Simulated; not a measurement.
# B6Na2Ba8N12, a composed functional: a self-consistent calculation at fixed positions

Program: an electronic-structure code (development build), plane waves with its own PAW datasets. The cell is a slab in vacuum. It was generated, and needn't be a real material.

## Input

Lengths are in Å, energies in eV and positions fractional. Keys for the starting density, mixing and convergence are left out.

```yaml
crystal:
  lattice:
    - [6.641566, 0.0, 0.0]
    - [-2.216722, -6.247236, 0.0]
    - [0.0, 0.0, 26.09480089]
  atoms:
    - { symbol: B, position: [0.675305, 0.327434, 0.43054072] }
    - { symbol: B, position: [0.175505, 0.818883, 0.6380421] }
    - { symbol: B, position: [0.418276, 0.579505, 0.32601994] }
    - { symbol: B, position: [0.922764, 0.073432, 0.53376198] }
    - { symbol: B, position: [0.168284, 0.826588, 0.43030598] }
    - { symbol: B, position: [0.67693, 0.320994, 0.63890337] }
    - { symbol: Na, position: [0.920348, 0.080448, 0.32644889] }
    - { symbol: Na, position: [0.425254, 0.574973, 0.53368598] }
    - { symbol: Ba, position: [0.170174, 0.327276, 0.43012021] }
    - { symbol: Ba, position: [0.675875, 0.817361, 0.63898106] }
    - { symbol: Ba, position: [0.419091, 0.082791, 0.32596253] }
    - { symbol: Ba, position: [0.922952, 0.571726, 0.53471022] }
    - { symbol: Ba, position: [0.91783, 0.579588, 0.32622682] }
    - { symbol: Ba, position: [0.420554, 0.072802, 0.53513664] }
    - { symbol: Ba, position: [0.668274, 0.826918, 0.43072986] }
    - { symbol: Ba, position: [0.174456, 0.322706, 0.63893124] }
    - { symbol: "N", position: [0.751471, 0.243059, 0.39512121] }
    - { symbol: "N", position: [0.260031, 0.735591, 0.60295866] }
    - { symbol: "N", position: [0.249066, 0.41372, 0.32573539] }
    - { symbol: "N", position: [0.753269, 0.90222, 0.53361252] }
    - { symbol: "N", position: [0.588248, 0.416673, 0.46551945] }
    - { symbol: "N", position: [0.092387, 0.903422, 0.67426462] }
    - { symbol: "N", position: [0.588496, 0.751301, 0.32636445] }
    - { symbol: "N", position: [0.094498, 0.24374, 0.53412928] }
    - { symbol: "N", position: [0.089375, 0.914578, 0.39513725] }
    - { symbol: "N", position: [0.594403, 0.410316, 0.60442367] }
    - { symbol: "N", position: [0.256695, 0.7442, 0.46555829] }
    - { symbol: "N", position: [0.761227, 0.234422, 0.67394544] }
kpoints:
  mp_grid: { grid: [3, 3, 1], shift: [0.0, 0.0, 0.0] }
magnetization:
  spin_polarized: false
scf:
  occupations: { method: fermi_dirac, width: 0.0369 }
  lower_state_search: "off"
hamiltonian:
  pseudopotentials: { kind: paw }
  xc: { exchange: { pbe: 0.53, slater: 0.47 }, correlation: pbe }
efield:
  axis: 3
  dipole_correction: true
basis:
  ecutwfc: 420
```

## Result

- Free energy: -55100.2602 eV per cell, -1967.8664 eV per atom (its zero depends on the PAW datasets)
- Energy extrapolated to zero smearing: -55100.2175 eV per cell
- Valence electrons: 176
- k-points at the start of the run: 5
- Spin: not polarised

Electrons near each atom are the smooth valence density's integral over a sphere (radii in Å: B 1.15, Na 1.40, Ba 1.40, N 1.02). The spheres may overlap, only waves up to 11 Å⁻¹ are summed, and the values aren't ionic charges.

| Atom | Electrons |
|---|---|
| B 1 | 4.77 |
| B 2 | 4.72 |
| B 3 | 4.75 |
| B 4 | 4.68 |
| B 5 | 4.75 |
| B 6 | 4.73 |
| Na 7 | 8.37 |
| Na 8 | 8.45 |
| Ba 9 | 7.44 |
| Ba 10 | 7.39 |
| Ba 11 | 7.40 |
| Ba 12 | 7.44 |
| Ba 13 | 7.40 |
| Ba 14 | 7.43 |
| Ba 15 | 7.44 |
| Ba 16 | 7.39 |
| N 17 | 5.15 |
| N 18 | 5.12 |
| N 19 | 5.10 |
| N 20 | 5.11 |
| N 21 | 5.08 |
| N 22 | 4.95 |
| N 23 | 5.07 |
| N 24 | 5.10 |
| N 25 | 5.13 |
| N 26 | 5.12 |
| N 27 | 5.10 |
| N 28 | 4.97 |

Long-wave Fourier components of the smooth valence density, as its integral over the cell times exp(-iG·r), in electrons:

| h k l | d, Å | Re | Im |
|---|---|---|---|
| 0 0 1 | 26.095 | -129 | -12.4 |
| 0 0 2 | 13.047 | 33.1 | 6.87 |
| 0 0 3 | 8.698 | 30.4 | 10.3 |
| 0 0 4 | 6.524 | -25.0 | -17.7 |
| 1 0 0 | 6.259 | 0.00 | 0.07 |
| 0 1 0 | 6.247 | -0.45 | 0.32 |
| 1 0 1 | 6.087 | 3.48 | 0.20 |
| 1 0 -1 | 6.087 | 2.19 | 2.58 |
| 0 1 1 | 6.076 | 2.09 | -3.24 |
| 0 1 -1 | 6.076 | 4.19 | -0.25 |
| 1 0 2 | 5.643 | -10.1 | -0.20 |
| 1 0 -2 | 5.643 | -5.95 | -8.04 |
| 0 1 2 | 5.635 | -5.59 | 8.78 |
| 0 1 -2 | 5.635 | -10.5 | -0.02 |

This state isn't known to be the ground state.
